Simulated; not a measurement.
# Cd2Cl4, HSE06: a self-consistent calculation at fixed positions

Program: an electronic-structure code (development build), plane waves with its own PAW datasets. The cell is strained, with displaced atoms. It was generated, and needn't be a real material.

## Input

Lengths are in Å, energies in eV and positions fractional. Keys for the starting density, mixing and convergence are left out.

```yaml
crystal:
  lattice:
    - [5.984732, 3.319446, 0.050732]
    - [-1.984108, 3.300734, -0.049443]
    - [2.070627, 1.063892, 5.911355]
  atoms:
    - { symbol: Cd, position: [0.013407, 0.979933, 0.014152] }
    - { symbol: Cd, position: [0.49821, 0.532669, 0.997881] }
    - { symbol: Cl, position: [0.269285, 0.551106, 0.727164] }
    - { symbol: Cl, position: [0.752463, 0.973953, 0.754137] }
    - { symbol: Cl, position: [0.245323, 0.949399, 0.202686] }
    - { symbol: Cl, position: [0.711239, 0.515366, 0.261528] }
kpoints:
  mp_grid: { grid: [2, 3, 2], shift: [0, 0, 0] }
magnetization:
  spin_polarized: false
scf:
  occupations: { method: fermi_dirac }
hamiltonian:
  pseudopotentials: { kind: paw }
  xc: hse06
basis:
  ecutwfc: 420
```

## Result

The hybrid ran on the mesh above. Its free energy and density were then corrected to a 3×5×3 mesh, by adding the change that a PBE run showed between the two meshes.

- Free energy: -20843.0949 eV per cell, -3473.8491 eV per atom (its zero depends on the PAW datasets)
- Valence electrons: 68
- k-points at the start of the run: 8
- Spin: not polarised

Electrons near each atom are the smooth valence density's integral over a sphere (radii in Å: Cd 1.40, Cl 1.28). The spheres may overlap, only waves up to 11 Å⁻¹ are summed, and the values aren't ionic charges.

| Atom | Electrons |
|---|---|
| Cd 1 | 18.57 |
| Cd 2 | 18.64 |
| Cl 3 | 6.21 |
| Cl 4 | 6.22 |
| Cl 5 | 6.35 |
| Cl 6 | 6.20 |

Long-wave Fourier components of the smooth valence density, as its integral over the cell times exp(-iG·r), in electrons:

| h k l | d, Å | Re | Im |
|---|---|---|---|
| 1 0 0 | 6.348 | -2.01 | -1.79 |
| 0 0 1 | 5.893 | 35.7 | -1.01 |
| 1 0 1 | 5.447 | 0.02 | -3.87 |
| 0 1 0 | 3.848 | 0.15 | 9.24 |
| 1 0 -1 | 3.688 | 0.10 | -1.25 |
| 2 0 1 | 3.366 | 24.5 | -3.73 |
| 1 -1 0 | 3.325 | 27.9 | 0.34 |
| 0 1 -1 | 3.260 | 2.31 | 5.79 |
| 1 1 0 | 3.257 | 30.9 | -2.26 |
| 1 -1 1 | 3.208 | 12.0 | -2.52 |
| 0 1 1 | 3.185 | 1.86 | 3.91 |
| 2 0 0 | 3.174 | 12.9 | -3.03 |
| 1 0 2 | 3.159 | -3.16 | -4.89 |
| 1 1 1 | 3.081 | 13.5 | -4.97 |

This state isn't known to be the ground state.
